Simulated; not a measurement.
# Pd4Sn4, a composed functional: a self-consistent calculation at fixed positions

Program: an electronic-structure code (development build), plane waves with its own PAW datasets. The cell matches entry 9008938 of the Crystallography Open Database, at 1.030 times its volume per atom.

## Input

Lengths are in Å, energies in eV and positions fractional. Keys for the starting density, mixing and convergence are left out.

```yaml
crystal:
  lattice:
    - [6.38358722, 0.0, 0.0]
    - [0.0, 6.19167558, 0.0]
    - [0.0, 0.0, 3.90893711]
  atoms:
    - { symbol: Pd, position: [0.182, 0.007, 0.25] }
    - { symbol: Pd, position: [0.818, 0.993, 0.75] }
    - { symbol: Pd, position: [0.682, 0.493, 0.75] }
    - { symbol: Pd, position: [0.318, 0.507, 0.25] }
    - { symbol: Sn, position: [0.59, 0.182, 0.25] }
    - { symbol: Sn, position: [0.41, 0.818, 0.75] }
    - { symbol: Sn, position: [0.09, 0.318, 0.75] }
    - { symbol: Sn, position: [0.91, 0.682, 0.25] }
kpoints:
  mp_grid: { grid: [3, 3, 5], shift: [0.5, 0.5, 0.5] }
magnetization:
  spin_polarized: false
scf:
  occupations: { method: gaussian, width: 0.0381 }
  lower_state_search: "off"
hamiltonian:
  pseudopotentials: { kind: paw }
  xc: { exchange: { slater: 0.84, b88: 0.16 }, correlation: vwn5 }
basis:
  ecutwfc: 420
```

## Result

- Free energy: -51173.3138 eV per cell, -6396.6642 eV per atom (its zero depends on the PAW datasets)
- Energy extrapolated to zero smearing: -51173.3110 eV per cell
- Valence electrons: 128
- k-points at the start of the run: 12
- Spin: not polarised

Electrons near each atom are the smooth valence density's integral over a sphere (radii in Å: Pd 1.40, Sn 1.40). The spheres may overlap, only waves up to 11 Å⁻¹ are summed, and the values aren't ionic charges.

| Atom | Electrons |
|---|---|
| Pd 1 | 17.39 |
| Pd 2 | 17.39 |
| Pd 3 | 17.39 |
| Pd 4 | 17.39 |
| Sn 5 | 12.36 |
| Sn 6 | 12.36 |
| Sn 7 | 12.36 |
| Sn 8 | 12.36 |

Long-wave Fourier components of the smooth valence density, as its integral over the cell times exp(-iG·r), in electrons:

| h k l | d, Å | Re | Im |
|---|---|---|---|
| 1 1 0 | 4.444 | 9.41 | 0.00 |
| 1 -1 0 | 4.444 | 9.41 | 0.00 |
| 1 0 1 | 3.334 | -26.8 | 0.00 |
| 1 0 -1 | 3.334 | 26.8 | 0.00 |
| 2 0 0 | 3.192 | -17.6 | 0.00 |
| 0 2 0 | 3.096 | 25.7 | 0.00 |
| 1 1 1 | 2.935 | 23.7 | 0.00 |
| 1 1 -1 | 2.935 | -23.7 | 0.00 |
| 1 -1 1 | 2.935 | -23.7 | 0.00 |
| 1 -1 -1 | 2.935 | 23.7 | 0.00 |
| 2 1 0 | 2.837 | -26.9 | 0.00 |
| 2 -1 0 | 2.837 | 26.9 | 0.00 |
| 1 2 0 | 2.785 | 8.90 | 0.00 |
| 1 -2 0 | 2.785 | -8.90 | 0.00 |

This state isn't known to be the ground state.
